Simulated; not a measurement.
# Ag3Bi3Se6, r2SCAN: a self-consistent calculation at fixed positions

Program: an electronic-structure code (development build), plane waves with its own PAW datasets. The cell is a known structure type with other elements put in, at an estimated volume, with no exact symmetry. It was generated, and needn't be a real material.

## Input

Lengths are in Å, energies in eV and positions fractional. Keys for the starting density, mixing and convergence are left out.

```yaml
crystal:
  lattice:
    - [1.95884465, 3.52918899, 0.04275554]
    - [-2.14994439, 3.63952128, -0.06276013]
    - [0.49413398, -0.054086, 20.47385414]
  atoms:
    - { symbol: Ag, position: [0.96016, 0.987629, 0.99922] }
    - { symbol: Ag, position: [0.345057, 0.299063, 0.667433] }
    - { symbol: Ag, position: [0.750419, 0.634566, 0.332163] }
    - { symbol: Bi, position: [0.03181, 0.008577, 0.501159] }
    - { symbol: Bi, position: [0.335121, 0.357763, 0.169178] }
    - { symbol: Bi, position: [0.656282, 0.664772, 0.83861] }
    - { symbol: Se, position: [0.980179, 0.004158, 0.257659] }
    - { symbol: Se, position: [0.976404, 0.016078, 0.749598] }
    - { symbol: Se, position: [0.350197, 0.30428, 0.920235] }
    - { symbol: Se, position: [0.677343, 0.637682, 0.071138] }
    - { symbol: Se, position: [0.312254, 0.342771, 0.402322] }
    - { symbol: Se, position: [0.617882, 0.686646, 0.595758] }
kpoints:
  mp_grid: { grid: [5, 5, 1], shift: [0.0, 0.0, 0.0] }
magnetization:
  spin_polarized: false
scf:
  occupations: { method: fermi_dirac }
  lower_state_search: "off"
hamiltonian:
  pseudopotentials: { kind: paw }
  xc: r2scan
basis:
  ecutwfc: 500
```

## Result

- Free energy: -92916.6293 eV per cell, -7743.0524 eV per atom (its zero depends on the PAW datasets)
- Energy extrapolated to zero smearing: -92916.6232 eV per cell
- Valence electrons: 198
- k-points at the start of the run: 13
- Spin: not polarised

Electrons near each atom are the smooth valence density's integral over a sphere (radii in Å: Ag 1.40, Bi 1.40, Se 1.40). The spheres may overlap, only waves up to 11 Å⁻¹ are summed, and the values aren't ionic charges.

| Atom | Electrons |
|---|---|
| Ag 1 | 17.94 |
| Ag 2 | 17.93 |
| Ag 3 | 18.05 |
| Bi 4 | 12.58 |
| Bi 5 | 12.59 |
| Bi 6 | 12.62 |
| Se 7 | 15.01 |
| Se 8 | 14.98 |
| Se 9 | 15.04 |
| Se 10 | 14.96 |
| Se 11 | 15.00 |
| Se 12 | 14.97 |

Long-wave Fourier components of the smooth valence density, as the integral over the cell of the density times exp(-iG·r), in electrons:

| h k l | d, Å | Re | Im |
|---|---|---|---|
| 0 0 1 | 20.454 | 1.79 | 0.44 |
| 0 0 2 | 10.227 | -2.02 | 3.09 |
| 0 0 3 | 6.818 | 27.6 | 2.80 |
| 0 0 4 | 5.114 | -2.30 | -2.90 |
| 0 0 5 | 4.091 | 2.48 | -1.87 |
| 0 1 0 | 3.643 | 0.07 | -4.30 |
| 0 1 -1 | 3.615 | -1.72 | -7.12 |
| 1 1 0 | 3.580 | -2.63 | 3.62 |
| 0 1 1 | 3.559 | 10.5 | 9.26 |
| 1 1 -1 | 3.529 | 8.30 | 3.86 |
| 1 1 1 | 3.525 | 8.24 | 7.30 |
| 0 1 -2 | 3.483 | -2.71 | 5.75 |
| 1 0 0 | 3.479 | 2.97 | 5.14 |
| 1 0 1 | 3.453 | 10.1 | -2.71 |

This state isn't known to be the ground state.
